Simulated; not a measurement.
# InHg2Cl6Na, a composed functional: a self-consistent calculation at fixed positions

Program: an electronic-structure code (development build), plane waves with its own PAW datasets. The cell is a known structure type with other elements put in, then strained and with its atoms displaced. It was generated, and needn't be a real material.

## Input

Lengths are in Å, energies in eV and positions fractional. Keys for the starting density, mixing and convergence are left out.

```yaml
crystal:
  lattice:
    - [-0.002193, 5.176552, 5.175726]
    - [5.18107, -0.005837, 5.17937]
    - [5.176206, 5.175333, -0.000974]
  atoms:
    - { symbol: In, position: [0.488743, 0.530917, 0.450671] }
    - { symbol: Hg, position: [0.246417, 0.272172, 0.222101] }
    - { symbol: Hg, position: [0.69687, 0.778643, 0.75135] }
    - { symbol: Cl, position: [0.731588, 0.284248, 0.255366] }
    - { symbol: Cl, position: [0.260817, 0.728406, 0.264355] }
    - { symbol: Cl, position: [0.222454, 0.763903, 0.782622] }
    - { symbol: Cl, position: [0.741058, 0.255872, 0.716273] }
    - { symbol: Cl, position: [0.296382, 0.267533, 0.708192] }
    - { symbol: Cl, position: [0.725527, 0.730222, 0.301411] }
    - { symbol: Na, position: [0.028049, 0.956626, 0.037275] }
kpoints:
  mp_grid: { grid: [2, 2, 2], shift: [0, 0, 0] }
magnetization:
  spin_polarized: false
scf:
  occupations: { method: methfessel_paxton, width: 0.2989 }
hamiltonian:
  pseudopotentials: { kind: paw }
  xc:
    exchange: pbe
    correlation: pbe
    exx: { coeff: 0.134, omega: 0.208 }
basis:
  ecutwfc: 420
```

## Result

The hybrid ran on the mesh above. Its free energy and density were then corrected to a 3×3×3 mesh, by adding the change that a PBE run showed between the two meshes.

- Free energy: -41201.3687 eV per cell, -4120.1369 eV per atom (its zero depends on the PAW datasets)
- Valence electrons: 104
- k-points at the start of the run: 8
- Spin: not polarised

Electrons near each atom are the smooth valence density's integral over a sphere (radii in Å: In 1.40, Hg 1.40, Cl 1.28, Na 1.40). The spheres may overlap, only waves up to 11 Å⁻¹ are summed, and the values aren't ionic charges.

| Atom | Electrons |
|---|---|
| In 1 | 11.81 |
| Hg 2 | 18.28 |
| Hg 3 | 18.26 |
| Cl 4 | 6.28 |
| Cl 5 | 6.41 |
| Cl 6 | 6.17 |
| Cl 7 | 6.13 |
| Cl 8 | 6.23 |
| Cl 9 | 6.27 |
| Na 10 | 8.46 |

Long-wave Fourier components of the smooth valence density, as its integral over the cell times exp(-iG·r), in electrons:

| h k l | d, Å | Re | Im |
|---|---|---|---|
| 0 1 0 | 5.986 | -5.40 | 4.10 |
| 1 0 0 | 5.980 | -11.3 | -2.88 |
| 0 0 1 | 5.978 | -3.53 | -4.90 |
| 1 1 1 | 5.977 | -3.34 | -2.92 |
| 0 1 1 | 5.180 | -3.80 | 8.08 |
| 1 0 1 | 5.179 | -4.10 | -9.32 |
| 1 1 0 | 5.178 | -3.27 | -0.06 |
| 1 -1 0 | 3.665 | 32.8 | 5.71 |
| 0 1 -1 | 3.663 | 33.5 | -8.06 |
| 1 2 1 | 3.663 | 35.7 | 3.86 |
| 1 0 -1 | 3.661 | 35.7 | -1.67 |
| 2 1 1 | 3.660 | 33.8 | 8.43 |
| 1 1 2 | 3.660 | 33.8 | 6.61 |
| 0 2 1 | 3.125 | -4.10 | 3.38 |

This state isn't known to be the ground state.
